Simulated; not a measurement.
# Sn2Au2Li4, PBE: a self-consistent calculation at fixed positions

Program: an electronic-structure code (development build), plane waves with its own PAW datasets. The cell is a crystal's, with a point defect. It was generated, and needn't be a real material.

## Input

Lengths are in Å, energies in eV and positions fractional. Keys for the starting density, mixing and convergence are left out.

```yaml
crystal:
  lattice:
    - [-3.283989, 0.044856, 3.069925]
    - [3.410681, -0.030679, 3.196617]
    - [-0.075535, 6.636232, 0.014176]
  atoms:
    - { symbol: Sn, position: [0.005649, 0.000445, 0.023043] }
    - { symbol: Sn, position: [0.533732, 0.509852, 0.507634] }
    - { symbol: Au, position: [0.001489, 0.002021, 0.501901] }
    - { symbol: Li, position: [0.518382, 0.512959, 0.978024] }
    - { symbol: Li, position: [0.011259, 0.482279, 0.251394] }
    - { symbol: Li, position: [0.476484, 0.985768, 0.749062] }
    - { symbol: Au, position: [0.004538, 0.494745, 0.754933] }
    - { symbol: Li, position: [0.491515, 0.973617, 0.260167] }
kpoints:
  mp_grid: { grid: [4, 4, 3], shift: [0.5, 0.0, 0.0] }
magnetization:
  spin_polarized: false
scf:
  occupations: { method: fermi_dirac }
  lower_state_search: "off"
hamiltonian:
  pseudopotentials: { kind: paw }
  xc: pbe
basis:
  ecutwfc: 420
```

## Result

- Free energy: -39168.9405 eV per cell, -4896.1176 eV per atom (its zero depends on the PAW datasets)
- Energy extrapolated to zero smearing: -39168.9003 eV per cell
- Valence electrons: 78
- k-points at the start of the run: 24
- Spin: not polarised

Electrons near each atom are the smooth valence density's integral over a sphere (radii in Å: Sn 1.40, Au 1.40, Li 1.40). The spheres may overlap, only waves up to 11 Å⁻¹ are summed, and the values aren't ionic charges.

| Atom | Electrons |
|---|---|
| Sn 1 | 12.26 |
| Sn 2 | 12.29 |
| Au 3 | 17.81 |
| Li 4 | 2.72 |
| Li 5 | 2.79 |
| Li 6 | 2.81 |
| Au 7 | 17.89 |
| Li 8 | 2.88 |

Long-wave Fourier components of the smooth valence density, as the integral over the cell of the density times exp(-iG·r), in electrons:

| h k l | d, Å | Re | Im |
|---|---|---|---|
| 0 0 1 | 6.635 | -14.3 | 13.8 |
| 0 1 0 | 4.664 | 0.10 | 0.47 |
| 1 0 0 | 4.485 | 25.9 | 0.93 |
| 0 1 -1 | 3.838 | 2.46 | 13.6 |
| 0 1 1 | 3.794 | 3.07 | -14.1 |
| 1 0 1 | 3.749 | 3.91 | 7.78 |
| 1 0 -1 | 3.684 | 3.31 | -11.6 |
| 1 -1 0 | 3.345 | 13.8 | -0.41 |
| 0 0 2 | 3.317 | 13.3 | -1.99 |
| 1 1 0 | 3.131 | 12.8 | -4.27 |
| 1 -1 1 | 3.014 | -10.2 | -9.47 |
| 1 -1 -1 | 2.960 | -9.95 | 11.0 |
| 1 1 1 | 2.837 | -9.31 | -7.97 |
| 1 1 -1 | 2.826 | -9.51 | 11.4 |

This state isn't known to be the ground state.
